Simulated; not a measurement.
# ZrRu3, a composed functional: a self-consistent calculation at fixed positions

Program: an electronic-structure code (development build), plane waves with its own PAW datasets. The cell is a known structure type with other elements put in, then strained and with its atoms displaced. It was generated, and needn't be a real material.

## Input

Lengths are in Å, energies in eV and positions fractional. Keys for the starting density, mixing and convergence are left out.

```yaml
crystal:
  lattice:
    - [3.870149, 0.047125, -0.080264]
    - [0.047125, 3.89643, 0.057135]
    - [-0.080264, 0.057135, 3.837726]
  atoms:
    - { symbol: Zr, position: [0.99645, 0.966486, 0.016937] }
    - { symbol: Ru, position: [0.975773, 0.510877, 0.500354] }
    - { symbol: Ru, position: [0.510981, 0.022891, 0.511506] }
    - { symbol: Ru, position: [0.497954, 0.480186, 0.058657] }
kpoints:
  mp_grid: { grid: [5, 5, 5], shift: [0.5, 0.0, 0.0] }
magnetization:
  spin_polarized: false
scf:
  occupations: { method: fermi_dirac, width: 0.0316 }
  lower_state_search: "off"
hamiltonian:
  pseudopotentials: { kind: paw }
  xc: { exchange: pbe, correlation: pbe }
basis:
  ecutwfc: 420
```

## Result

- Free energy: -21819.7178 eV per cell, -5454.9294 eV per atom (its zero depends on the PAW datasets)
- Energy extrapolated to zero smearing: -21819.7105 eV per cell
- Valence electrons: 60
- k-points at the start of the run: 63
- Spin: not polarised

Electrons near each atom are the smooth valence density's integral over a sphere (radii in Å: Zr 1.40, Ru 1.40). The spheres may overlap, only waves up to 11 Å⁻¹ are summed, and the values aren't ionic charges.

| Atom | Electrons |
|---|---|
| Zr 1 | 10.59 |
| Ru 2 | 15.53 |
| Ru 3 | 15.51 |
| Ru 4 | 15.54 |

Long-wave Fourier components of the smooth valence density, as its integral over the cell times exp(-iG·r), in electrons:

| h k l | d, Å | Re | Im |
|---|---|---|---|
| 0 1 0 | 3.894 | -4.16 | -0.70 |
| 1 0 0 | 3.867 | -4.10 | 2.61 |
| 0 0 1 | 3.834 | -4.79 | -4.15 |
| 1 0 -1 | 2.782 | -2.86 | -4.02 |
| 1 1 0 | 2.779 | -3.58 | 3.66 |
| 0 1 1 | 2.774 | -3.13 | 4.05 |
| 1 -1 0 | 2.710 | -3.43 | -4.55 |
| 0 1 -1 | 2.692 | -2.73 | -2.44 |
| 1 0 1 | 2.667 | -2.95 | 0.06 |
| 1 -1 -1 | 2.268 | 24.5 | 4.03 |
| 1 1 -1 | 2.260 | 23.6 | 4.30 |
| 1 1 1 | 2.241 | 24.0 | -2.45 |
| 1 -1 1 | 2.162 | 22.1 | -2.63 |
| 0 2 0 | 1.947 | 18.7 | 0.21 |

This state isn't known to be the ground state.
